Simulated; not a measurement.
# Bi2Li2, BLYP with spin-orbit coupling: a self-consistent calculation at fixed positions

Program: an electronic-structure code (development build), plane waves with its own PAW datasets. The cell is a known structure type with other elements put in, at an estimated volume. It was generated, and needn't be a real material.

## Input

Lengths are in Å, energies in eV and positions fractional. Keys for the starting density, mixing and convergence are left out.

```yaml
crystal:
  lattice:
    - [0.0, 3.680073, 3.680073]
    - [3.680073, 0.0, 3.680073]
    - [3.680073, 3.680073, 0.0]
  atoms:
    - { symbol: Bi, position: [0.5, 0.5, 0.5] }
    - { symbol: Bi, position: [0.75, 0.75, 0.75] }
    - { symbol: Li, position: [0.0, 0.0, 0.0] }
    - { symbol: Li, position: [0.25, 0.25, 0.25] }
kpoints:
  mp_grid: { grid: [4, 4, 4], shift: [0.0, 0.0, 0.0] }
magnetization:
  noncollinear: true
  spin_orbit: true
scf:
  occupations: { method: fermi_dirac, width: 0.0164 }
hamiltonian:
  pseudopotentials: { kind: paw_fr }
  xc: blyp
basis:
  ecutwfc: 420
```

## Result

- Free energy: -25346.0154 eV per cell, -6336.5039 eV per atom (its zero depends on the PAW datasets)
- Energy extrapolated to zero smearing: -25346.0136 eV per cell
- Valence electrons: 36
- k-points at the start of the run: 8
- Spin: spinor wavefunctions, with every site's spin moment under 0.01 μB

Electrons near each atom are the smooth valence density's integral over a sphere (radii in Å: Bi 1.40, Li 1.40). The spheres may overlap, only waves up to 11 Å⁻¹ are summed, and the values aren't ionic charges.

| Atom | Electrons |
|---|---|
| Bi 1 | 12.95 |
| Bi 2 | 12.95 |
| Li 3 | 2.43 |
| Li 4 | 2.43 |

Long-wave Fourier components of the smooth valence density, as its integral over the cell times exp(-iG·r), in electrons:

| h k l | d, Å | Re | Im |
|---|---|---|---|
| 0 1 0 | 4.249 | -8.51 | 8.51 |
| 1 0 0 | 4.249 | -8.51 | 8.51 |
| 0 0 1 | 4.249 | -8.51 | 8.51 |
| 1 1 1 | 4.249 | -8.51 | -8.51 |
| 1 -1 0 | 2.602 | 16.6 | 0.00 |
| 0 1 -1 | 2.602 | 16.6 | 0.00 |
| 1 0 -1 | 2.602 | 16.6 | 0.00 |
| 1 1 2 | 2.602 | 16.6 | 0.00 |
| 1 2 1 | 2.602 | 16.6 | 0.00 |
| 2 1 1 | 2.602 | 16.6 | 0.00 |
| 0 2 1 | 2.219 | -3.67 | -3.67 |
| 2 0 1 | 2.219 | -3.67 | -3.67 |
| 0 1 2 | 2.219 | -3.67 | -3.67 |
| 1 0 2 | 2.219 | -3.67 | -3.67 |

This state isn't known to be the ground state.
